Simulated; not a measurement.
# TmRh2Ge2, PBE: a self-consistent calculation at fixed positions

Program: an electronic-structure code (development build), plane waves with its own PAW datasets. The cell is a known structure type with other elements put in, then strained and with its atoms displaced. It was generated, and needn't be a real material.

## Input

Lengths are in Å, energies in eV and positions fractional. Keys for the starting density, mixing and convergence are left out.

```yaml
crystal:
  lattice:
    - [-6.0e-06, 4.323088, 0.002534]
    - [4.322242, -6.0e-06, -0.001218]
    - [2.162538, 2.158587, -5.03685]
  atoms:
    - { symbol: Tm, position: [0.99974, 0.952162, 0.043304] }
    - { symbol: Rh, position: [0.734804, 0.279, 0.518831] }
    - { symbol: Rh, position: [0.273192, 0.730685, 0.484792] }
    - { symbol: Ge, position: [0.389883, 0.312821, 0.242866] }
    - { symbol: Ge, position: [0.610628, 0.585027, 0.74696] }
kpoints:
  mp_grid: { grid: [5, 5, 4], shift: [0.5, 0.5, 0.5] }
magnetization:
  spin_polarized: false
scf:
  occupations: { method: fermi_dirac }
  lower_state_search: "off"
hamiltonian:
  pseudopotentials: { kind: paw }
  xc: pbe
basis:
  ecutwfc: 420
```

## Result

- Free energy: -34310.0866 eV per cell, -6862.0173 eV per atom (its zero depends on the PAW datasets)
- Energy extrapolated to zero smearing: -34309.8619 eV per cell
- Valence electrons: 85
- k-points at the start of the run: 50
- Spin: not polarised

Electrons near each atom are the smooth valence density's integral over a sphere (radii in Å: Tm 1.40, Rh 1.40, Ge 1.40). The spheres may overlap, only waves up to 11 Å⁻¹ are summed, and the values aren't ionic charges.

| Atom | Electrons |
|---|---|
| Tm 1 | 20.78 |
| Rh 2 | 16.45 |
| Rh 3 | 16.40 |
| Ge 4 | 13.25 |
| Ge 5 | 13.49 |

Long-wave Fourier components of the smooth valence density, as its integral over the cell times exp(-iG·r), in electrons:

| h k l | d, Å | Re | Im |
|---|---|---|---|
| 0 0 1 | 5.037 | -9.30 | -4.94 |
| 1 0 0 | 3.974 | -2.15 | 0.13 |
| 0 1 1 | 3.973 | 8.85 | -5.61 |
| 0 1 0 | 3.971 | -0.47 | 0.89 |
| 1 0 1 | 3.971 | 3.36 | -5.28 |
| 1 -1 0 | 3.057 | 12.5 | -11.0 |
| 1 1 1 | 3.057 | 12.7 | 8.71 |
| 1 0 -1 | 2.654 | 29.7 | 3.50 |
| 0 1 2 | 2.653 | 17.9 | 1.12 |
| 0 1 -1 | 2.651 | 25.9 | 11.7 |
| 1 0 2 | 2.651 | 27.7 | -6.79 |
| 1 -1 -1 | 2.615 | 34.8 | -1.11 |
| 1 1 0 | 2.614 | 32.9 | 3.31 |
| 1 1 2 | 2.613 | 32.3 | -4.94 |

This state isn't known to be the ground state.
